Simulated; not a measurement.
# Na2In2Au2, PBE: a self-consistent calculation at fixed positions

Program: an electronic-structure code (development build), plane waves with its own PAW datasets. The cell is a known structure type with other elements put in, at an estimated volume. It was generated, and needn't be a real material.

## Input

Lengths are in Å, energies in eV and positions fractional. Keys for the starting density, mixing and convergence are left out.

```yaml
crystal:
  lattice:
    - [-2.337457, 3.825987, 3.980866]
    - [4.674914, 0.0, 0.0]
    - [2.337457, 3.825987, -3.980866]
  atoms:
    - { symbol: Na, position: [0.5913, 0.5913, 0.4087] }
    - { symbol: Na, position: [0.2201, 0.7201, 0.7799] }
    - { symbol: In, position: [0.64643, 0.32323, 0.99997] }
    - { symbol: In, position: [3.0e-05, 0.32323, 0.35357] }
    - { symbol: Au, position: [0.2028, 0.0, 0.2028] }
    - { symbol: Au, position: [0.7972, 0.0, 0.7972] }
kpoints:
  mp_grid: { grid: [3, 5, 3], shift: [0.0, 0.0, 0.0] }
magnetization:
  spin_polarized: false
scf:
  occupations: { method: fermi_dirac }
  lower_state_search: "off"
hamiltonian:
  pseudopotentials: { kind: paw }
  xc: pbe
basis:
  ecutwfc: 420
```

## Result

- Free energy: -40468.8289 eV per cell, -6744.8048 eV per atom (its zero depends on the PAW datasets)
- Energy extrapolated to zero smearing: -40468.8025 eV per cell
- Valence electrons: 82
- k-points at the start of the run: 16
- Spin: not polarised

Electrons near each atom are the smooth valence density's integral over a sphere (radii in Å: Na 1.40, In 1.40, Au 1.40). The spheres may overlap, only waves up to 11 Å⁻¹ are summed, and the values aren't ionic charges.

| Atom | Electrons |
|---|---|
| Na 1 | 8.28 |
| Na 2 | 8.26 |
| In 3 | 11.57 |
| In 4 | 11.57 |
| Au 5 | 17.85 |
| Au 6 | 17.85 |

Long-wave Fourier components of the smooth valence density, as its integral over the cell times exp(-iG·r), in electrons:

| h k l | d, Å | Re | Im |
|---|---|---|---|
| 0 0 1 | 5.517 | 8.59 | -5.09 |
| 1 0 0 | 5.517 | 8.59 | 5.09 |
| 0 1 0 | 4.031 | 13.0 | -5.50 |
| 1 -1 -1 | 4.031 | 13.0 | -5.49 |
| 0 1 1 | 3.989 | 0.07 | -0.02 |
| 1 -1 0 | 3.989 | 0.07 | 0.02 |
| 1 0 -1 | 3.981 | 13.6 | 5.32 |
| 1 0 1 | 3.826 | -19.7 | 0.00 |
| 0 1 -1 | 2.818 | 18.9 | -8.56 |
| 1 1 0 | 2.818 | 18.9 | -8.56 |
| 1 -1 -2 | 2.818 | 18.9 | -8.55 |
| 2 -1 -1 | 2.818 | 18.9 | -8.55 |
| 0 1 2 | 2.775 | -20.8 | -17.4 |
| 1 1 1 | 2.775 | -20.8 | 17.4 |

This state isn't known to be the ground state.
